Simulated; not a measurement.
# HoTl3, r2SCANh: a self-consistent calculation at fixed positions

Program: an electronic-structure code (development build), plane waves with its own PAW datasets. The cell matches entry 1522648 of the Crystallography Open Database, at 0.992 times its volume per atom.

## Input

Lengths are in Å, energies in eV and positions fractional. Keys for the starting density, mixing and convergence are left out.

```yaml
crystal:
  lattice:
    - [4.65328361, 0.0, 0.0]
    - [0.0, 4.65328361, 0.0]
    - [0.0, 0.0, 4.65328361]
  atoms:
    - { symbol: Ho, position: [0.0, 0.0, 0.0], spin: 4.0 }
    - { symbol: Tl, position: [0.0, 0.5, 0.5] }
    - { symbol: Tl, position: [0.5, 0.0, 0.5] }
    - { symbol: Tl, position: [0.5, 0.5, 0.0] }
kpoints:
  mp_grid: { grid: [2, 2, 2], shift: [0, 0, 0] }
magnetization:
  spin_polarized: true
scf:
  occupations: { method: fermi_dirac }
hamiltonian:
  pseudopotentials: { kind: paw }
  xc: r2scanh
basis:
  ecutwfc: 500
```

## Result

The hybrid ran on the mesh above. Its free energy and density were then corrected to a 4×4×4 mesh, by adding the change that an r2SCAN run showed between the two meshes.

- Free energy: -45704.0365 eV per cell, -11426.0091 eV per atom (its zero depends on the PAW datasets)
- Valence electrons: 60
- Spin: collinear
- Total spin moment of the cell: about 4.0 μB

Electrons near each atom are the smooth valence density's integral over a sphere (radii in Å: Ho 1.40, Tl 1.40). The spheres may overlap, only waves up to 11 Å⁻¹ are summed, and the values aren't ionic charges. The spin moments are the program's own, from other spheres that don't overlap.

| Atom | Electrons | Spin moment, μB |
|---|---|---|
| Ho 1 | 18.72 | 4.15 |
| Tl 2 | 11.36 | 0.05 |
| Tl 3 | 11.38 | -0.01 |
| Tl 4 | 11.38 | -0.01 |

Long-wave Fourier components of the smooth valence density, as its integral over the cell times exp(-iG·r), in electrons:

| h k l | d, Å | Re | Im |
|---|---|---|---|
| 0 0 1 | 4.653 | 7.13 | 0.00 |
| 0 1 0 | 4.653 | 7.13 | 0.00 |
| 1 0 0 | 4.653 | 7.07 | 0.00 |
| 0 1 1 | 3.290 | 6.47 | 0.00 |
| 0 1 -1 | 3.290 | 6.47 | 0.00 |
| 1 0 1 | 3.290 | 6.48 | 0.00 |
| 1 0 -1 | 3.290 | 6.48 | 0.00 |
| 1 1 0 | 3.290 | 6.48 | 0.00 |
| 1 -1 0 | 3.290 | 6.48 | 0.00 |
| 1 1 1 | 2.687 | 30.5 | 0.00 |
| 1 1 -1 | 2.687 | 30.5 | 0.00 |
| 1 -1 1 | 2.687 | 30.5 | 0.00 |
| 1 -1 -1 | 2.687 | 30.5 | 0.00 |
| 0 0 2 | 2.327 | 25.7 | 0.00 |

A later search on this cell and these settings reached a state 26 meV per atom lower, so the state above isn't the ground state. A hybrid can settle in a wrong state on a partly filled d or f shell, so these values are doubtful.
